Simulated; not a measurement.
# Ca2V2O6, r2SCAN: a self-consistent calculation at fixed positions

Program: an electronic-structure code (development build), plane waves with its own PAW datasets. The cell is a known structure type with other elements put in, at an estimated volume. It was generated, and needn't be a real material.

## Input

Lengths are in Å, energies in eV and positions fractional. Keys for the starting density, mixing and convergence are left out.

```yaml
crystal:
  lattice:
    - [3.7036993, 3.7036993, 0.0]
    - [0.0, 3.7036993, 3.7036993]
    - [3.7036993, 0.0, 3.7036993]
  atoms:
    - { symbol: Ca, position: [0.25, 0.25, 0.25] }
    - { symbol: Ca, position: [0.75, 0.75, 0.75] }
    - { symbol: V, position: [0.0, 0.0, 0.0], spin: 2.0 }
    - { symbol: V, position: [0.5, 0.5, 0.5], spin: 2.0 }
    - { symbol: O, position: [0.25, 0.75, 0.25] }
    - { symbol: O, position: [0.75, 0.25, 0.75] }
    - { symbol: O, position: [0.25, 0.25, 0.75] }
    - { symbol: O, position: [0.75, 0.75, 0.25] }
    - { symbol: O, position: [0.25, 0.75, 0.75] }
    - { symbol: O, position: [0.75, 0.25, 0.25] }
kpoints:
  mp_grid: { grid: [4, 4, 4], shift: [0.0, 0.0, 0.0] }
magnetization:
  spin_polarized: true
scf:
  occupations: { method: fermi_dirac }
hamiltonian:
  pseudopotentials: { kind: paw }
  xc: r2scan
basis:
  ecutwfc: 500
```

## Result

- Free energy: -12903.0712 eV per cell, -1290.3071 eV per atom (its zero depends on the PAW datasets)
- Energy extrapolated to zero smearing: -12903.0301 eV per cell
- Valence electrons: 82
- k-points at the start of the run: 8
- Spin: collinear
- Total spin moment of the cell: about 1.6 μB

Electrons near each atom are the smooth valence density's integral over a sphere (radii in Å: Ca 1.40, V 1.40, O 0.95). The spheres may overlap, only waves up to 11 Å⁻¹ are summed, and the values aren't ionic charges. The spin moments are the program's own, from other spheres that don't overlap.

| Atom | Electrons | Spin moment, μB |
|---|---|---|
| Ca 1 | 8.44 | 0.00 |
| Ca 2 | 8.44 | 0.00 |
| V 3 | 14.30 | 0.59 |
| V 4 | 14.30 | 0.59 |
| O 5 | 5.85 | -0.01 |
| O 6 | 5.85 | -0.01 |
| O 7 | 5.85 | -0.01 |
| O 8 | 5.85 | -0.01 |
| O 9 | 5.85 | -0.01 |
| O 10 | 5.85 | -0.01 |

Long-wave Fourier components of the smooth valence density, as its integral over the cell times exp(-iG·r), in electrons:

| h k l | d, Å | Re | Im |
|---|---|---|---|
| 1 0 1 | 3.704 | 15.7 | 0.00 |
| 1 1 0 | 3.704 | 15.7 | 0.00 |
| 0 1 1 | 3.704 | 15.7 | 0.00 |
| 0 1 -1 | 2.619 | 16.4 | 0.00 |
| 2 1 1 | 2.619 | 16.4 | 0.00 |
| 1 0 -1 | 2.619 | 16.4 | 0.00 |
| 1 1 2 | 2.619 | 16.4 | 0.00 |
| 1 2 1 | 2.619 | 16.4 | 0.00 |
| 1 -1 0 | 2.619 | 16.4 | 0.00 |
| 0 2 0 | 2.138 | -15.8 | 0.00 |
| 2 2 2 | 2.138 | -15.8 | 0.00 |
| 0 0 2 | 2.138 | -15.8 | 0.00 |
| 2 0 0 | 2.138 | -15.8 | 0.00 |
| 2 0 2 | 1.852 | 32.9 | 0.00 |

This state isn't known to be the ground state.
